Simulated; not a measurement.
# PbVO3, a composed functional: a self-consistent calculation at fixed positions

Program: an electronic-structure code (development build), plane waves with its own PAW datasets. The cell matches entry 4004043 of the Crystallography Open Database, at 0.998 times its volume per atom.

## Input

Lengths are in Å, energies in eV and positions fractional. Keys for the starting density, mixing and convergence are left out.

```yaml
crystal:
  lattice:
    - [3.80475538, 0.0, 0.0]
    - [0.0, 3.80475538, 0.0]
    - [0.0, 0.0, 4.69516094]
  atoms:
    - { symbol: Pb, position: [0.0, 0.0, 0.0] }
    - { symbol: V, position: [0.5, 0.5, 0.5674], spin: 2.0 }
    - { symbol: O, position: [0.5, 0.5, 0.2102] }
    - { symbol: O, position: [0.5, 0.0, 0.6915] }
    - { symbol: O, position: [0.0, 0.5, 0.6915] }
kpoints:
  mp_grid: { grid: [3, 3, 2], shift: [0, 0, 0] }
magnetization:
  spin_polarized: true
scf:
  occupations: { method: cold, width: 0.0945 }
hamiltonian:
  pseudopotentials: { kind: paw }
  xc: { exchange: pbe, correlation: pbe, exx: { coeff: 0.335 } }
basis:
  ecutwfc: 420
```

## Result

The hybrid ran on the mesh above. Its free energy and density were then corrected to a 5×5×4 mesh, by adding the change that a PBE run showed between the two meshes.

- Free energy: -16522.5275 eV per cell, -3304.5055 eV per atom (its zero depends on the PAW datasets)
- Valence electrons: 45
- k-points at the start of the run: 6
- Spin: collinear
- Total spin moment of the cell: about 1.0 μB

Electrons near each atom are the smooth valence density's integral over a sphere (radii in Å: Pb 1.40, V 1.40, O 0.95). The spheres may overlap, only waves up to 11 Å⁻¹ are summed, and the values aren't ionic charges. The spin moments are the program's own, from other spheres that don't overlap.

| Atom | Electrons | Spin moment, μB |
|---|---|---|
| Pb 1 | 11.89 | 0.00 |
| V 2 | 13.26 | 0.75 |
| O 3 | 5.73 | -0.09 |
| O 4 | 5.76 | 0.01 |
| O 5 | 5.76 | 0.01 |

Long-wave Fourier components of the smooth valence density, as its integral over the cell times exp(-iG·r), in electrons:

| h k l | d, Å | Re | Im |
|---|---|---|---|
| 0 0 1 | 4.695 | -1.65 | 9.06 |
| 0 1 0 | 3.805 | -5.22 | 0.00 |
| 1 0 0 | 3.805 | -5.22 | 0.00 |
| 0 1 1 | 2.956 | 13.6 | 1.00 |
| 0 1 -1 | 2.956 | 13.6 | -1.00 |
| 1 0 1 | 2.956 | 13.6 | 1.00 |
| 1 0 -1 | 2.956 | 13.6 | -1.00 |
| 1 1 0 | 2.690 | 9.86 | 0.00 |
| 1 -1 0 | 2.690 | 9.86 | 0.00 |
| 0 0 2 | 2.348 | 1.26 | -11.9 |
| 1 1 1 | 2.334 | 3.01 | -7.81 |
| 1 1 -1 | 2.334 | 3.01 | 7.81 |
| 1 -1 1 | 2.334 | 3.01 | -7.81 |
| 1 -1 -1 | 2.334 | 3.01 | 7.81 |

This state isn't known to be the ground state.
